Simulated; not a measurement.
# Be2Mo2, r2SCAN: a self-consistent calculation at fixed positions

Program: an electronic-structure code (development build), plane waves with its own PAW datasets. The cell is a known structure type with other elements put in, at an estimated volume. It was generated, and needn't be a real material.

## Input

Lengths are in Å, energies in eV and positions fractional. Keys for the starting density, mixing and convergence are left out.

```yaml
crystal:
  lattice:
    - [1.52544444, 2.64214546, 0.0]
    - [-1.52544444, 2.64214546, 0.0]
    - [0.0, 0.0, 4.97496568]
  atoms:
    - { symbol: Be, position: [0.3333, 0.3334, 0.5] }
    - { symbol: Be, position: [0.6666, 0.6667, 0.0] }
    - { symbol: Mo, position: [0.3333, 0.3334, 0.875] }
    - { symbol: Mo, position: [0.6666, 0.6667, 0.375] }
kpoints:
  mp_grid: { grid: [7, 7, 4], shift: [0.0, 0.0, 0.0] }
magnetization:
  spin_polarized: false
scf:
  occupations: { method: fermi_dirac }
  lower_state_search: "off"
hamiltonian:
  pseudopotentials: { kind: paw }
  xc: r2scan
basis:
  ecutwfc: 500
```

## Result

- Free energy: -10109.3538 eV per cell, -2527.3385 eV per atom (its zero depends on the PAW datasets)
- Energy extrapolated to zero smearing: -10109.3278 eV per cell
- Valence electrons: 32
- k-points at the start of the run: 48
- Spin: not polarised

Electrons near each atom are the smooth valence density's integral over a sphere (radii in Å: Be 1.31, Mo 1.40). The spheres may overlap, only waves up to 11 Å⁻¹ are summed, and the values aren't ionic charges.

| Atom | Electrons |
|---|---|
| Be 1 | 5.51 |
| Be 2 | 5.51 |
| Mo 3 | 13.60 |
| Mo 4 | 13.60 |

Long-wave Fourier components of the smooth valence density, as its integral over the cell times exp(-iG·r), in electrons:

| h k l | d, Å | Re | Im |
|---|---|---|---|
| 0 1 0 | 2.642 | -7.26 | 0.00 |
| 1 0 0 | 2.642 | -7.26 | 0.00 |
| 1 1 0 | 2.642 | -7.25 | 0.00 |
| 0 0 2 | 2.487 | 0.93 | 12.4 |
| 0 1 1 | 2.333 | 6.91 | -6.31 |
| 0 1 -1 | 2.333 | -6.91 | -6.30 |
| 1 0 1 | 2.333 | 6.91 | -6.30 |
| 1 0 -1 | 2.333 | -6.91 | -6.31 |
| 1 1 1 | 2.333 | -6.91 | 6.31 |
| 1 1 -1 | 2.333 | 6.91 | 6.31 |
| 1 0 2 | 1.811 | -0.04 | -3.60 |
| 1 0 -2 | 1.811 | -0.05 | 3.60 |
| 0 1 2 | 1.811 | -0.05 | -3.60 |
| 0 1 -2 | 1.811 | -0.04 | 3.60 |

This state isn't known to be the ground state.
